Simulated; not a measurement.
# Pd2Sm2O2, PBE: a self-consistent calculation at fixed positions

Program: an electronic-structure code (development build), plane waves with its own PAW datasets. The cell is a known structure type with other elements put in, then strained and with its atoms displaced. It was generated, and needn't be a real material.

## Input

Lengths are in Å, energies in eV and positions fractional. Keys for the starting density, mixing and convergence are left out.

```yaml
crystal:
  lattice:
    - [-0.040332, 3.04223, -0.040277]
    - [5.785089, -1.59279, 0.003003]
    - [1.615464, 0.047155, -5.168878]
  atoms:
    - { symbol: Pd, position: [0.396758, 0.740299, 0.830351] }
    - { symbol: Pd, position: [0.67631, 0.282364, 0.14952] }
    - { symbol: Sm, position: [0.12726, 0.259695, 0.671508] }
    - { symbol: Sm, position: [0.838151, 0.740774, 0.346087] }
    - { symbol: O, position: [0.722632, 0.492464, 0.747562] }
    - { symbol: O, position: [0.269688, 0.507777, 0.238319] }
kpoints:
  mp_grid: { grid: [6, 4, 4], shift: [0.0, 0.0, 0.0] }
magnetization:
  spin_polarized: false
scf:
  occupations: { method: fermi_dirac }
  lower_state_search: "off"
hamiltonian:
  pseudopotentials: { kind: paw }
  xc: pbe
basis:
  ecutwfc: 420
```

## Result

- Free energy: -31562.4916 eV per cell, -5260.4153 eV per atom (its zero depends on the PAW datasets)
- Energy extrapolated to zero smearing: -31561.8930 eV per cell
- Valence electrons: 80
- k-points at the start of the run: 52
- Spin: not polarised

Electrons near each atom are the smooth valence density's integral over a sphere (radii in Å: Pd 1.40, Sm 1.40, O 0.95). The spheres may overlap, only waves up to 11 Å⁻¹ are summed, and the values aren't ionic charges.

| Atom | Electrons |
|---|---|
| Pd 1 | 17.38 |
| Pd 2 | 17.43 |
| Sm 3 | 14.11 |
| Sm 4 | 14.09 |
| O 5 | 5.81 |
| O 6 | 5.76 |

Long-wave Fourier components of the smooth valence density, as its integral over the cell times exp(-iG·r), in electrons:

| h k l | d, Å | Re | Im |
|---|---|---|---|
| 0 1 0 | 5.495 | -16.5 | 0.30 |
| 0 0 1 | 5.163 | 3.69 | 1.80 |
| 0 1 1 | 4.500 | -5.62 | -0.96 |
| 0 1 -1 | 3.299 | 2.91 | -3.40 |
| 1 -1 0 | 2.955 | -1.88 | 3.93 |
| 1 0 0 | 2.906 | -5.24 | 4.42 |
| 0 2 1 | 2.801 | -0.73 | 0.10 |
| 0 2 0 | 2.748 | -28.1 | 3.00 |
| 0 1 2 | 2.666 | -22.7 | 1.20 |
| 1 0 1 | 2.655 | 3.70 | -1.33 |
| 1 -1 -1 | 2.628 | -0.24 | -0.58 |
| 0 0 2 | 2.581 | -23.0 | -1.06 |
| 1 -1 1 | 2.506 | -25.2 | 1.63 |
| 1 0 -1 | 2.426 | -24.0 | 3.12 |

This state isn't known to be the ground state.
